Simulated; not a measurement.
# O8Pb4Sn2, a composed functional: a self-consistent calculation at fixed positions

Program: an electronic-structure code (development build), plane waves with its own PAW datasets. The cell is a known structure type with other elements put in, then strained and with its atoms displaced. It was generated, and needn't be a real material.

## Input

Lengths are in Å, energies in eV and positions fractional. Keys for the starting density, mixing and convergence are left out.

```yaml
crystal:
  lattice:
    - [5.86194, 0.054778, -0.044051]
    - [0.097664, 10.236616, -0.251942]
    - [-0.025362, -0.081356, 3.330714]
  atoms:
    - { symbol: O, position: [0.362152, 0.310363, 0.999004] }
    - { symbol: O, position: [0.635253, 0.687505, 0.013822] }
    - { symbol: O, position: [0.868065, 0.18535, 0.997724] }
    - { symbol: O, position: [0.125126, 0.81204, 0.983721] }
    - { symbol: Pb, position: [0.050569, 0.319843, 0.508561] }
    - { symbol: Pb, position: [0.949507, 0.675327, 0.498488] }
    - { symbol: Pb, position: [0.547824, 0.177529, 0.503707] }
    - { symbol: Pb, position: [0.441791, 0.817769, 0.497282] }
    - { symbol: Sn, position: [0.993965, 0.003879, 0.00317] }
    - { symbol: Sn, position: [0.490322, 0.497855, 0.010834] }
    - { symbol: O, position: [0.201011, 0.046492, 0.518988] }
    - { symbol: O, position: [0.801625, 0.950886, 0.498391] }
    - { symbol: O, position: [0.715154, 0.45581, 0.520335] }
    - { symbol: O, position: [0.282788, 0.542748, 0.500671] }
kpoints:
  mp_grid: { grid: [3, 2, 5], shift: [0.5, 0.0, 0.0] }
magnetization:
  spin_polarized: false
scf:
  occupations: { method: fermi_dirac }
  lower_state_search: "off"
hamiltonian:
  pseudopotentials: { kind: paw }
  xc: { exchange: r2scan, correlation: pbesol }
basis:
  ecutwfc: 500
```

## Result

- Free energy: -64395.4809 eV per cell, -4599.6772 eV per atom (its zero depends on the PAW datasets)
- Energy extrapolated to zero smearing: -64395.4809 eV per cell
- Valence electrons: 132
- k-points at the start of the run: 16
- Spin: not polarised

Electrons near each atom are the smooth valence density's integral over a sphere (radii in Å: O 0.95, Pb 1.40, Sn 1.40). The spheres may overlap, only waves up to 11 Å⁻¹ are summed, and the values aren't ionic charges.

| Atom | Electrons |
|---|---|
| O 1 | 5.75 |
| O 2 | 5.72 |
| O 3 | 5.77 |
| O 4 | 5.73 |
| Pb 5 | 11.97 |
| Pb 6 | 11.97 |
| Pb 7 | 11.95 |
| Pb 8 | 11.94 |
| Sn 9 | 12.65 |
| Sn 10 | 12.44 |
| O 11 | 5.74 |
| O 12 | 5.75 |
| O 13 | 5.72 |
| O 14 | 5.75 |

Long-wave Fourier components of the smooth valence density, as its integral over the cell times exp(-iG·r), in electrons:

| h k l | d, Å | Re | Im |
|---|---|---|---|
| 0 1 0 | 10.226 | -0.25 | -0.43 |
| 1 0 0 | 5.861 | 1.73 | -0.88 |
| 1 1 0 | 5.125 | 15.3 | 0.90 |
| 0 2 0 | 5.113 | -2.17 | -1.03 |
| 1 -1 0 | 5.045 | 15.8 | 0.79 |
| 1 2 0 | 3.888 | 10.3 | -0.05 |
| 1 -2 0 | 3.818 | -8.36 | 0.76 |
| 0 3 0 | 3.409 | -0.60 | -0.95 |
| 0 0 1 | 3.327 | -15.8 | 0.98 |
| 0 1 -1 | 3.211 | -0.72 | -0.94 |
| 0 1 1 | 3.120 | 1.40 | 0.14 |
| 1 3 0 | 2.970 | 34.9 | 1.77 |
| 2 0 0 | 2.930 | 21.8 | 2.27 |
| 1 -3 0 | 2.923 | 34.8 | 0.15 |

This state isn't known to be the ground state.
